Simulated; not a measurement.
# BaSnAgSe4, PBE: a self-consistent calculation at fixed positions

Program: an electronic-structure code (development build), plane waves with its own PAW datasets. The cell is a crystal's, with a point defect. It was generated, and needn't be a real material.

## Input

Lengths are in Å, energies in eV and positions fractional. Keys for the starting density, mixing and convergence are left out.

```yaml
crystal:
  lattice:
    - [-3.478793, 3.628888, 4.296772]
    - [3.582583, -3.399076, 4.178638]
    - [3.628275, 3.540903, -4.090061]
  atoms:
    - { symbol: Ba, position: [0.007942, 0.997128, 0.009702] }
    - { symbol: Sn, position: [0.514697, 0.513308, 0.040131] }
    - { symbol: Ag, position: [0.672153, 0.184855, 0.49241] }
    - { symbol: Se, position: [0.532409, 0.549333, 0.417598] }
    - { symbol: Se, position: [0.133506, 0.124845, 0.582258] }
    - { symbol: Se, position: [0.436258, 0.856493, 0.98895] }
    - { symbol: Se, position: [0.844795, 0.458334, 0.023775] }
kpoints:
  mp_grid: { grid: [3, 3, 4], shift: [0.0, 0.5, 0.5] }
magnetization:
  spin_polarized: false
scf:
  occupations: { method: fermi_dirac }
  lower_state_search: "off"
hamiltonian:
  pseudopotentials: { kind: paw }
  xc: pbe
basis:
  ecutwfc: 420
```

## Result

- Free energy: -41444.8163 eV per cell, -5920.6880 eV per atom (its zero depends on the PAW datasets)
- Energy extrapolated to zero smearing: -41444.7578 eV per cell
- Valence electrons: 107
- k-points at the start of the run: 18
- Spin: not polarised

Electrons near each atom are the smooth valence density's integral over a sphere (radii in Å: Ba 1.40, Sn 1.40, Ag 1.40, Se 1.40). The spheres may overlap, only waves up to 11 Å⁻¹ are summed, and the values aren't ionic charges.

| Atom | Electrons |
|---|---|
| Ba 1 | 7.33 |
| Sn 2 | 12.54 |
| Ag 3 | 17.86 |
| Se 4 | 15.09 |
| Se 5 | 14.87 |
| Se 6 | 15.03 |
| Se 7 | 15.13 |

Long-wave Fourier components of the smooth valence density, as its integral over the cell times exp(-iG·r), in electrons:

| h k l | d, Å | Re | Im |
|---|---|---|---|
| 1 0 0 | 5.620 | -21.9 | 13.9 |
| 0 1 0 | 5.549 | -6.31 | -12.4 |
| 1 0 -1 | 5.426 | -7.47 | -13.4 |
| 0 1 -1 | 5.322 | -17.7 | 12.1 |
| 0 0 1 | 5.181 | 4.41 | -5.09 |
| 1 -1 0 | 4.980 | 6.16 | -3.50 |
| 1 1 -1 | 4.232 | -13.6 | -12.7 |
| 1 -1 -1 | 3.603 | -12.4 | -0.58 |
| 1 -1 1 | 3.579 | -13.8 | -3.10 |
| 1 1 0 | 3.372 | 24.0 | -30.8 |
| 2 0 -1 | 3.261 | 11.7 | 48.4 |
| 1 1 -2 | 3.191 | 25.7 | -26.8 |
| 0 2 -1 | 3.189 | 18.4 | 48.5 |
| 1 0 1 | 3.103 | 8.15 | 8.94 |

This state isn't known to be the ground state.
